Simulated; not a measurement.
# PbTiO3, r2SCAN: a self-consistent calculation at fixed positions

Program: an electronic-structure code (development build), plane waves with its own PAW datasets. The cell matches entry 9011192 of the Crystallography Open Database, at 1.001 times its volume per atom.

## Input

Lengths are in Å, energies in eV and positions fractional. Keys for the starting density, mixing and convergence are left out.

```yaml
crystal:
  lattice:
    - [3.9067219, 0.0, 0.0]
    - [0.0, 3.9067219, 0.0]
    - [0.0, 0.0, 4.15783258]
  atoms:
    - { symbol: Pb, position: [0.0, 0.0, 0.0] }
    - { symbol: Ti, position: [0.5, 0.5, 0.539] }
    - { symbol: O, position: [0.5, 0.5, 0.114] }
    - { symbol: O, position: [0.5, 0.0, 0.617] }
    - { symbol: O, position: [0.0, 0.5, 0.617] }
kpoints:
  mp_grid: { grid: [5, 5, 4], shift: [0.5, 0.5, 0.5] }
magnetization:
  spin_polarized: false
scf:
  occupations: { method: fermi_dirac }
  lower_state_search: "off"
hamiltonian:
  pseudopotentials: { kind: paw }
  xc: r2scan
basis:
  ecutwfc: 500
```

## Result

- Free energy: -16135.8912 eV per cell, -3227.1782 eV per atom (its zero depends on the PAW datasets)
- Energy extrapolated to zero smearing: -16135.8912 eV per cell
- Valence electrons: 44
- k-points at the start of the run: 12
- Spin: not polarised

Electrons near each atom are the smooth valence density's integral over a sphere (radii in Å: Pb 1.40, Ti 1.40, O 0.95). The spheres may overlap, only waves up to 11 Å⁻¹ are summed, and the values aren't ionic charges.

| Atom | Electrons |
|---|---|
| Pb 1 | 11.82 |
| Ti 2 | 11.98 |
| O 3 | 5.73 |
| O 4 | 5.74 |
| O 5 | 5.74 |

Long-wave Fourier components of the smooth valence density, as its integral over the cell times exp(-iG·r), in electrons:

| h k l | d, Å | Re | Im |
|---|---|---|---|
| 0 0 1 | 4.158 | -2.69 | 5.65 |
| 0 1 0 | 3.907 | -4.33 | 0.00 |
| 1 0 0 | 3.907 | -4.33 | 0.00 |
| 0 1 1 | 2.847 | 10.4 | 1.19 |
| 0 1 -1 | 2.847 | 10.4 | -1.19 |
| 1 0 1 | 2.847 | 10.4 | 1.19 |
| 1 0 -1 | 2.847 | 10.4 | -1.19 |
| 1 1 0 | 2.763 | 9.21 | 0.00 |
| 1 -1 0 | 2.763 | 9.21 | 0.00 |
| 1 1 1 | 2.301 | 8.06 | -5.95 |
| 1 1 -1 | 2.301 | 8.06 | 5.95 |
| 1 -1 1 | 2.301 | 8.06 | -5.95 |
| 1 -1 -1 | 2.301 | 8.06 | 5.95 |
| 0 0 2 | 2.079 | 10.1 | -12.0 |

This state isn't known to be the ground state.
